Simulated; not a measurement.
# RbNbO5Hg2F2, a composed functional: a self-consistent calculation at fixed positions

Program: an electronic-structure code (development build), plane waves with its own PAW datasets. The cell is a stack of two films. It was generated, and needn't be a real material.

## Input

Lengths are in Å, energies in eV and positions fractional. Keys for the starting density, mixing and convergence are left out.

```yaml
crystal:
  lattice:
    - [5.935309, -0.024917, -0.014794]
    - [-0.015978, 3.873095, 0.050913]
    - [-0.018284, 0.09813, 7.391291]
  atoms:
    - { symbol: Rb, position: [0.428618, 0.560146, 0.116666] }
    - { symbol: Nb, position: [0.914688, 0.075327, 0.11791] }
    - { symbol: O, position: [0.692006, 0.062845, 0.310487] }
    - { symbol: O, position: [0.935373, 0.567256, 0.09879] }
    - { symbol: O, position: [0.15756, 0.053678, 0.316063] }
    - { symbol: Hg, position: [0.671107, 0.910946, 0.824216] }
    - { symbol: Hg, position: [0.271849, 0.388535, 0.591346] }
    - { symbol: F, position: [0.134166, 0.929723, 0.84581] }
    - { symbol: F, position: [0.818367, 0.429932, 0.601905] }
    - { symbol: O, position: [0.464669, 0.940931, 0.599227] }
    - { symbol: O, position: [0.476773, 0.42431, 0.832754] }
kpoints:
  mp_grid: { grid: [3, 5, 3], shift: [0.5, 0.5, 0.5] }
magnetization:
  spin_polarized: false
scf:
  occupations: { method: fermi_dirac }
  lower_state_search: "off"
hamiltonian:
  pseudopotentials: { kind: paw }
  xc: { exchange: slater, correlation: pbe }
basis:
  ecutwfc: 420
```

## Result

- Free energy: -38677.3854 eV per cell, -3516.1259 eV per atom (its zero depends on the PAW datasets)
- Energy extrapolated to zero smearing: -38677.2278 eV per cell
- Valence electrons: 106
- k-points at the start of the run: 23
- Spin: not polarised

Electrons near each atom are the smooth valence density's integral over a sphere (radii in Å: Rb 1.40, Nb 1.40, O 0.95, Hg 1.40, F 0.96). The spheres may overlap, only waves up to 11 Å⁻¹ are summed, and the values aren't ionic charges.

| Atom | Electrons |
|---|---|
| Rb 1 | 7.62 |
| Nb 2 | 11.82 |
| O 3 | 5.41 |
| O 4 | 5.68 |
| O 5 | 5.38 |
| Hg 6 | 18.63 |
| Hg 7 | 18.40 |
| F 8 | 6.55 |
| F 9 | 6.48 |
| O 10 | 5.41 |
| O 11 | 5.45 |

Long-wave Fourier components of the smooth valence density, as its integral over the cell times exp(-iG·r), in electrons:

| h k l | d, Å | Re | Im |
|---|---|---|---|
| 0 0 1 | 7.389 | 3.65 | 17.3 |
| 1 0 0 | 5.935 | -5.51 | 2.27 |
| 1 0 -1 | 4.638 | 4.40 | 31.8 |
| 1 0 1 | 4.617 | 6.54 | 0.14 |
| 0 1 0 | 3.872 | 8.47 | -5.37 |
| 0 0 2 | 3.695 | -8.04 | -12.8 |
| 0 1 1 | 3.467 | 5.71 | 11.0 |
| 0 1 -1 | 3.393 | 14.5 | 15.6 |
| 1 -1 0 | 3.255 | 12.0 | 18.6 |
| 1 1 0 | 3.231 | -4.96 | 10.8 |
| 1 0 -2 | 3.143 | 13.1 | -1.71 |
| 1 0 2 | 3.130 | -5.10 | -15.7 |
| 1 -1 -1 | 3.007 | 8.14 | -1.70 |
| 1 1 1 | 2.982 | 5.67 | -12.6 |

This state isn't known to be the ground state.
